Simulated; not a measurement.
# V11Mn4, r2SCAN: a self-consistent calculation at fixed positions

Program: an electronic-structure code (development build), plane waves with its own PAW datasets. The cell is a known structure type with other elements put in, at an estimated volume. It was generated, and needn't be a real material.

## Input

Lengths are in Å, energies in eV and positions fractional. Keys for the starting density, mixing and convergence are left out.

```yaml
crystal:
  lattice:
    - [5.07231045, 0.0, 0.0]
    - [-2.29974264, 8.53505986, 0.0]
    - [-0.91378225, -0.18713265, 4.94123644]
  atoms:
    - { symbol: V, position: [0.7196, 0.3702, 0.1802] }
    - { symbol: V, position: [0.2804, 0.6298, 0.8198] }
    - { symbol: V, position: [0.0, 0.0, 0.0] }
    - { symbol: V, position: [0.8932, 0.1242, 0.4833] }
    - { symbol: V, position: [0.1068, 0.8758, 0.5167] }
    - { symbol: Mn, position: [0.85543, 0.39943, 0.69743] }
    - { symbol: Mn, position: [0.14457, 0.60057, 0.30257] }
    - { symbol: V, position: [0.1705, 0.3214, 0.0547] }
    - { symbol: V, position: [0.8295, 0.6786, 0.9453] }
    - { symbol: V, position: [0.5327, 0.1255, 0.8439] }
    - { symbol: V, position: [0.4673, 0.8745, 0.1561] }
    - { symbol: Mn, position: [0.38915, 0.13307, 0.33365] }
    - { symbol: Mn, position: [0.61085, 0.86693, 0.66635] }
    - { symbol: V, position: [0.3316, 0.3717, 0.5738] }
    - { symbol: V, position: [0.6684, 0.6283, 0.4262] }
kpoints:
  mp_grid: { grid: [4, 2, 4], shift: [0.5, 0.5, 0.5] }
magnetization:
  spin_polarized: false
scf:
  occupations: { method: fermi_dirac, width: 0.0256 }
  lower_state_search: "off"
hamiltonian:
  pseudopotentials: { kind: paw }
  xc: r2scan
basis:
  ecutwfc: 500
```

## Result

- Free energy: -47698.1226 eV per cell, -3179.8748 eV per atom (its zero depends on the PAW datasets)
- Energy extrapolated to zero smearing: -47698.0953 eV per cell
- Valence electrons: 203
- k-points at the start of the run: 16
- Spin: not polarised

Electrons near each atom are the smooth valence density's integral over a sphere (radii in Å: V 1.40, Mn 1.40). The spheres may overlap, only waves up to 11 Å⁻¹ are summed, and the values aren't ionic charges.

| Atom | Electrons |
|---|---|
| V 1 | 12.32 |
| V 2 | 12.32 |
| V 3 | 12.30 |
| V 4 | 12.17 |
| V 5 | 12.17 |
| Mn 6 | 14.81 |
| Mn 7 | 14.81 |
| V 8 | 12.31 |
| V 9 | 12.31 |
| V 10 | 12.19 |
| V 11 | 12.19 |
| Mn 12 | 14.99 |
| Mn 13 | 14.99 |
| V 14 | 12.31 |
| V 15 | 12.31 |

Long-wave Fourier components of the smooth valence density, as its integral over the cell times exp(-iG·r), in electrons:

| h k l | d, Å | Re | Im |
|---|---|---|---|
| 0 1 0 | 8.529 | -1.35 | 0.00 |
| 0 0 1 | 4.941 | -9.86 | 0.00 |
| 1 0 0 | 4.813 | -1.68 | 0.00 |
| 1 -1 0 | 4.760 | -9.59 | 0.00 |
| 0 1 -1 | 4.348 | 5.01 | 0.00 |
| 0 2 0 | 4.264 | 0.42 | 0.00 |
| 0 1 1 | 4.207 | -4.30 | 0.00 |
| 1 0 -1 | 3.819 | 18.0 | 0.00 |
| 1 1 0 | 3.788 | -14.4 | 0.00 |
| 1 -1 -1 | 3.745 | 9.80 | 0.00 |
| 1 -2 0 | 3.712 | 16.7 | 0.00 |
| 0 2 -1 | 3.291 | 10.5 | 0.00 |
| 1 1 -1 | 3.274 | -3.01 | 0.00 |
| 1 -1 1 | 3.180 | -17.5 | 0.00 |

This state isn't known to be the ground state.
